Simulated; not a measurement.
# GaNb4S8, a composed functional: a self-consistent calculation at fixed positions

Program: an electronic-structure code (development build), plane waves with its own PAW datasets. The cell is strained, with displaced atoms. It was generated, and needn't be a real material.

## Input

Lengths are in Å, energies in eV and positions fractional. Keys for the starting density, mixing and convergence are left out.

```yaml
crystal:
  lattice:
    - [0.032759, 5.092594, 5.121887]
    - [5.09758, 0.026936, 5.12771]
    - [5.130837, 5.131674, -0.006321]
  atoms:
    - { symbol: Ga, position: [0.001648, 0.996177, 0.996379] }
    - { symbol: Nb, position: [0.593519, 0.599649, 0.604179] }
    - { symbol: Nb, position: [0.18795, 0.609309, 0.598447] }
    - { symbol: Nb, position: [0.611232, 0.609847, 0.17605] }
    - { symbol: Nb, position: [0.603761, 0.183215, 0.603823] }
    - { symbol: S, position: [0.374691, 0.359113, 0.352435] }
    - { symbol: S, position: [0.908919, 0.34748, 0.360613] }
    - { symbol: S, position: [0.365852, 0.373139, 0.896812] }
    - { symbol: S, position: [0.348444, 0.91383, 0.365992] }
    - { symbol: S, position: [0.848853, 0.880373, 0.859475] }
    - { symbol: S, position: [0.394106, 0.863841, 0.85937] }
    - { symbol: S, position: [0.86527, 0.862418, 0.393963] }
    - { symbol: S, position: [0.862705, 0.412137, 0.859816] }
kpoints:
  mp_grid: { grid: [3, 3, 3], shift: [0.0, 0.0, 0.5] }
magnetization:
  spin_polarized: false
scf:
  occupations: { method: fermi_dirac }
  lower_state_search: "off"
hamiltonian:
  pseudopotentials: { kind: paw }
  xc:
    exchange: { pbe: { weight: 1.0, kappa: 0.707, mu: 0.1775 } }
    correlation: lda
basis:
  ecutwfc: 420
```

## Result

- Free energy: -29364.6201 eV per cell, -2258.8169 eV per atom (its zero depends on the PAW datasets)
- Energy extrapolated to zero smearing: -29364.5081 eV per cell
- Valence electrons: 113
- k-points at the start of the run: 14
- Spin: not polarised

Electrons near each atom are the smooth valence density's integral over a sphere (radii in Å: Ga 1.40, Nb 1.40, S 1.32). The spheres may overlap, only waves up to 11 Å⁻¹ are summed, and the values aren't ionic charges.

| Atom | Electrons |
|---|---|
| Ga 1 | 12.04 |
| Nb 2 | 11.35 |
| Nb 3 | 11.32 |
| Nb 4 | 11.26 |
| Nb 5 | 11.34 |
| S 6 | 5.38 |
| S 7 | 5.42 |
| S 8 | 5.50 |
| S 9 | 5.43 |
| S 10 | 5.43 |
| S 11 | 5.41 |
| S 12 | 5.39 |
| S 13 | 5.39 |

Long-wave Fourier components of the smooth valence density, as the integral over the cell of the density times exp(-iG·r), in electrons:

| h k l | d, Å | Re | Im |
|---|---|---|---|
| 0 0 1 | 5.929 | -9.44 | 9.77 |
| 1 1 1 | 5.919 | -10.5 | -8.79 |
| 0 1 0 | 5.877 | -8.72 | 9.68 |
| 1 0 0 | 5.868 | -10.1 | 9.05 |
| 1 1 0 | 5.128 | 18.4 | 0.20 |
| 1 0 1 | 5.098 | 16.8 | 0.15 |
| 0 1 1 | 5.098 | 15.8 | 0.49 |
| 1 1 2 | 3.628 | 12.6 | -0.13 |
| 0 1 -1 | 3.620 | 11.8 | 0.84 |
| 1 0 -1 | 3.615 | 12.0 | 1.91 |
| 1 2 1 | 3.615 | 12.7 | 0.11 |
| 2 1 1 | 3.611 | 13.1 | -1.54 |
| 1 -1 0 | 3.582 | 12.3 | -0.17 |
| 1 1 -1 | 3.095 | 14.6 | -11.0 |

This state isn't known to be the ground state.
